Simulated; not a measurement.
# O6Cr2, PBE with spin-orbit coupling: a self-consistent calculation at fixed positions

Program: an electronic-structure code (development build), plane waves with its own PAW datasets. The cell is strained, with displaced atoms. It was generated, and needn't be a real material.

## Input

Lengths are in Å, energies in eV and positions fractional. Keys for the starting density, mixing and convergence are left out.

```yaml
crystal:
  lattice:
    - [2.38020776, 4.295656, 0.05274608]
    - [2.50202432, -4.3638317, -0.0188017]
    - [-0.04070632, -0.04801904, -5.82186708]
  atoms:
    - { symbol: O, position: [0.15192949, 0.43994403, 0.74597816] }
    - { symbol: O, position: [0.45836666, 0.1542575, 0.24334169] }
    - { symbol: Cr, position: [0.88247363, 0.09412473, 0.75344387], spin: 3, spin_axis: [-0.00699, -0.00825, -0.99994] }
    - { symbol: Cr, position: [0.10439715, 0.88498654, 0.24344897], spin: 3, spin_axis: [-0.00699, -0.00825, -0.99994] }
    - { symbol: O, position: [0.86529949, 0.85415288, 0.99055593] }
    - { symbol: O, position: [0.88087892, 0.88583971, 0.49290051] }
    - { symbol: O, position: [0.63917578, 0.19931877, 0.73175055] }
    - { symbol: O, position: [0.1824962, 0.65611901, 0.2400686] }
kpoints:
  mp_grid: { grid: [4, 4, 3], shift: [0.5, 0.0, 0.5] }
magnetization:
  noncollinear: true
  spin_orbit: true
scf:
  occupations: { method: fermi_dirac, width: 0.0872 }
hamiltonian:
  pseudopotentials: { kind: paw_fr }
  xc: pbe
basis:
  ecutwfc: 420
```

## Result

- Free energy: -10155.9054 eV per cell, -1269.4882 eV per atom (its zero depends on the PAW datasets)
- Energy extrapolated to zero smearing: -10155.9054 eV per cell
- Valence electrons: 64
- k-points at the start of the run: 48
- Spin: spinor wavefunctions, with every site's spin moment under 0.01 μB

Electrons near each atom are the smooth valence density's integral over a sphere (radii in Å: O 0.95, Cr 1.40). The spheres may overlap, only waves up to 11 Å⁻¹ are summed, and the values aren't ionic charges.

| Atom | Electrons |
|---|---|
| O 1 | 5.70 |
| O 2 | 5.70 |
| Cr 3 | 16.55 |
| Cr 4 | 17.35 |
| O 5 | 5.67 |
| O 6 | 5.64 |
| O 7 | 5.72 |
| O 8 | 6.10 |

Long-wave Fourier components of the smooth valence density, as its integral over the cell times exp(-iG·r), in electrons:

| h k l | d, Å | Re | Im |
|---|---|---|---|
| 0 0 1 | 5.821 | 0.53 | 0.10 |
| 1 -1 0 | 4.328 | 2.33 | -1.28 |
| 0 1 0 | 4.303 | 21.3 | 1.88 |
| 1 0 0 | 4.201 | 20.6 | 1.86 |
| 1 -1 -1 | 3.501 | 26.4 | -2.02 |
| 0 1 -1 | 3.467 | -18.6 | 3.73 |
| 0 1 1 | 3.453 | 17.9 | -0.81 |
| 1 -1 1 | 3.446 | -25.6 | 0.51 |
| 1 0 -1 | 3.440 | 18.4 | -2.37 |
| 1 0 1 | 3.374 | -17.6 | 1.49 |
| 0 0 2 | 2.910 | -26.4 | -1.55 |
| 1 -2 0 | 2.515 | 2.63 | -12.9 |
| 2 -1 0 | 2.454 | 2.98 | 13.5 |
| 1 1 0 | 2.440 | 13.4 | 19.9 |

This state isn't known to be the ground state.
